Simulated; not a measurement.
# CSH4, r2SCAN: a self-consistent calculation at fixed positions

Program: an electronic-structure code (development build), plane waves with its own PAW datasets. The system is an isolated atom, molecule or cluster in a periodic box.

## Input

Lengths are in Å, energies in eV and positions fractional. Keys for the starting density, mixing and convergence are left out.

```yaml
crystal:
  lattice:
    - [11.350511, 0.0, 0.0]
    - [0.0, 11.992454, 0.0]
    - [0.0, 0.0, 10.884216]
  atoms:
    - { symbol: C, position: [0.511371704, 0.438738775, 0.496203265] }
    - { symbol: S, position: [0.40493509, 0.547438808, 0.470420258] }
    - { symbol: H, position: [0.479155817, 0.383259358, 0.577716916] }
    - { symbol: H, position: [0.59506491, 0.470921848, 0.523578581] }
    - { symbol: H, position: [0.51217472, 0.385618083, 0.422283084] }
    - { symbol: H, position: [0.453712119, 0.616740642, 0.566042031] }
kpoints:
  mp_grid: { grid: [1, 1, 1], shift: [0.0, 0.0, 0.0] }
magnetization:
  spin_polarized: false
scf:
  occupations: { method: gaussian, width: 0.0232 }
  lower_state_search: "off"
hamiltonian:
  pseudopotentials: { kind: paw }
  xc: r2scan
basis:
  ecutwfc: 500
```

## Result

- Free energy: -1221.5937 eV per cell, -203.5990 eV per atom (its zero depends on the PAW datasets)
- Energy extrapolated to zero smearing: -1221.5937 eV per cell
- Valence electrons: 14
- k-points at the start of the run: 1
- Spin: not polarised

Electrons near each atom are the smooth valence density's integral over a sphere (radii in Å: C 1.06, S 1.32, H 0.66). The spheres may overlap, only waves up to 11 Å⁻¹ are summed, and the values aren't ionic charges.

| Atom | Electrons |
|---|---|
| C 1 | 4.54 |
| S 2 | 5.58 |
| H 3 | 0.80 |
| H 4 | 0.90 |
| H 5 | 0.96 |
| H 6 | 0.68 |

Long-wave Fourier components of the smooth valence density, as its integral over the cell times exp(-iG·r), in electrons:

| h k l | d, Å | Re | Im |
|---|---|---|---|
| 0 1 0 | 11.992 | -12.2 | -0.53 |
| 1 0 0 | 11.351 | -12.1 | -2.79 |
| 0 0 1 | 10.884 | -12.9 | -0.67 |
| 1 1 0 | 8.244 | 11.7 | 3.27 |
| 1 -1 0 | 8.244 | 9.25 | 1.64 |
| 0 1 1 | 8.060 | 11.4 | 1.18 |
| 0 1 -1 | 8.060 | 11.1 | -0.14 |
| 1 0 1 | 7.856 | 10.8 | 3.02 |
| 1 0 -1 | 7.856 | 11.6 | 2.01 |
| 1 1 1 | 6.572 | -10.5 | -3.64 |
| 1 1 -1 | 6.572 | -11.2 | -2.35 |
| 1 -1 1 | 6.572 | -8.09 | -1.80 |
| 1 -1 -1 | 6.572 | -9.04 | -1.09 |
| 0 2 0 | 5.996 | 7.75 | 0.83 |

This state isn't known to be the ground state.
